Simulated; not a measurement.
# Si2Os2Ho, a composed functional: a self-consistent calculation at fixed positions

Program: an electronic-structure code (development build), plane waves with its own PAW datasets. The cell matches entry 1538240 of the Crystallography Open Database, at 1.012 times its volume per atom.

## Input

Lengths are in Å, energies in eV and positions fractional. Keys for the starting density, mixing and convergence are left out.

```yaml
crystal:
  lattice:
    - [0.0, 4.141589, 0.0]
    - [4.141589, 0.0, 0.0]
    - [2.070794, 2.070794, -4.853272]
  atoms:
    - { symbol: Si, position: [0.381, 0.381, 0.238] }
    - { symbol: Si, position: [0.619, 0.619, 0.762] }
    - { symbol: Os, position: [0.75, 0.25, 0.5] }
    - { symbol: Os, position: [0.25, 0.75, 0.5] }
    - { symbol: Ho, position: [0.0, 0.0, 0.0] }
kpoints:
  mp_grid: { grid: [5, 5, 4], shift: [0.0, 0.0, 0.0] }
magnetization:
  spin_polarized: false
scf:
  occupations: { method: fermi_dirac }
  lower_state_search: "off"
hamiltonian:
  pseudopotentials: { kind: paw }
  xc:
    exchange: { pbe: { weight: 1.0, kappa: 0.753, mu: 0.2289 } }
    correlation: pbe
basis:
  ecutwfc: 420
```

## Result

- Free energy: -35397.3575 eV per cell, -7079.4715 eV per atom (its zero depends on the PAW datasets)
- Energy extrapolated to zero smearing: -35396.9817 eV per cell
- Valence electrons: 61
- k-points at the start of the run: 33
- Spin: not polarised

Electrons near each atom are the smooth valence density's integral over a sphere (radii in Å: Si 1.40, Os 1.40, Ho 1.40). The spheres may overlap, only waves up to 11 Å⁻¹ are summed, and the values aren't ionic charges.

| Atom | Electrons |
|---|---|
| Si 1 | 4.09 |
| Si 2 | 4.09 |
| Os 3 | 15.06 |
| Os 4 | 15.06 |
| Ho 5 | 18.96 |

Long-wave Fourier components of the smooth valence density, as its integral over the cell times exp(-iG·r), in electrons:

| h k l | d, Å | Re | Im |
|---|---|---|---|
| 0 0 1 | 4.853 | -7.90 | 0.00 |
| 0 1 1 | 3.809 | 12.9 | 0.00 |
| 1 0 1 | 3.809 | 12.9 | 0.00 |
| 0 1 0 | 3.809 | 12.9 | 0.00 |
| 1 0 0 | 3.809 | 12.9 | 0.00 |
| 1 -1 0 | 2.929 | -2.34 | 0.00 |
| 1 1 1 | 2.929 | -2.34 | 0.00 |
| 0 1 2 | 2.550 | 12.8 | 0.00 |
| 0 1 -1 | 2.550 | 12.8 | 0.00 |
| 1 0 2 | 2.550 | 12.8 | 0.00 |
| 1 0 -1 | 2.550 | 12.8 | 0.00 |
| 1 1 0 | 2.507 | 26.5 | 0.00 |
| 1 1 2 | 2.507 | 26.5 | 0.00 |
| 1 -1 1 | 2.507 | 26.5 | 0.00 |

This state isn't known to be the ground state.
